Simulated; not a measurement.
# ScSe, a composed functional: a self-consistent calculation at fixed positions

Program: an electronic-structure code (development build), plane waves with its own PAW datasets. The cell is a known structure type with other elements put in, then strained and with its atoms displaced. It was generated, and needn't be a real material.

## Input

Lengths are in Å, energies in eV and positions fractional. Keys for the starting density, mixing and convergence are left out.

```yaml
crystal:
  lattice:
    - [-0.006092, 2.655709, 2.655204]
    - [2.643106, 0.002498, 2.646615]
    - [2.648937, 2.65295, -0.003333]
  atoms:
    - { symbol: Sc, position: [0.980062, 0.004909, 0.030083] }
    - { symbol: Se, position: [0.476632, 0.506656, 0.512241] }
kpoints:
  mp_grid: { grid: [6, 6, 6], shift: [0.5, 0.5, 0.0] }
magnetization:
  spin_polarized: false
scf:
  occupations: { method: fermi_dirac, width: 0.0413 }
  lower_state_search: "off"
hamiltonian:
  pseudopotentials: { kind: paw }
  xc: { exchange: { rpbe: 0.84, slater: 0.16 }, correlation: pbesol }
basis:
  ecutwfc: 420
```

## Result

- Free energy: -7595.6833 eV per cell, -3797.8417 eV per atom (its zero depends on the PAW datasets)
- Energy extrapolated to zero smearing: -7595.6798 eV per cell
- Valence electrons: 27
- k-points at the start of the run: 108
- Spin: not polarised

Electrons near each atom are the smooth valence density's integral over a sphere (radii in Å: Sc 1.40, Se 1.40). The spheres may overlap, only waves up to 11 Å⁻¹ are summed, and the values aren't ionic charges.

| Atom | Electrons |
|---|---|
| Sc 1 | 9.77 |
| Se 2 | 15.41 |

Long-wave Fourier components of the smooth valence density, as the integral over the cell of the density times exp(-iG·r), in electrons:

| h k l | d, Å | Re | Im |
|---|---|---|---|
| 1 0 0 | 3.068 | -4.55 | -0.82 |
| 0 0 1 | 3.064 | -4.70 | -0.38 |
| 1 1 1 | 3.059 | -4.64 | -0.94 |
| 0 1 0 | 3.055 | -4.61 | 0.27 |
| 1 0 1 | 2.653 | 15.6 | 0.33 |
| 1 1 0 | 2.653 | 15.6 | 1.58 |
| 0 1 1 | 2.649 | 15.5 | -2.42 |
| 1 0 -1 | 1.879 | 10.7 | 2.77 |
| 2 1 1 | 1.878 | 10.9 | 1.39 |
| 1 -1 0 | 1.875 | 10.8 | 1.94 |
| 1 1 2 | 1.875 | 10.8 | -1.39 |
| 0 1 -1 | 1.874 | 10.9 | 0.84 |
| 1 2 1 | 1.870 | 10.9 | -0.56 |
| 2 1 0 | 1.602 | -3.12 | -0.90 |

This state isn't known to be the ground state.
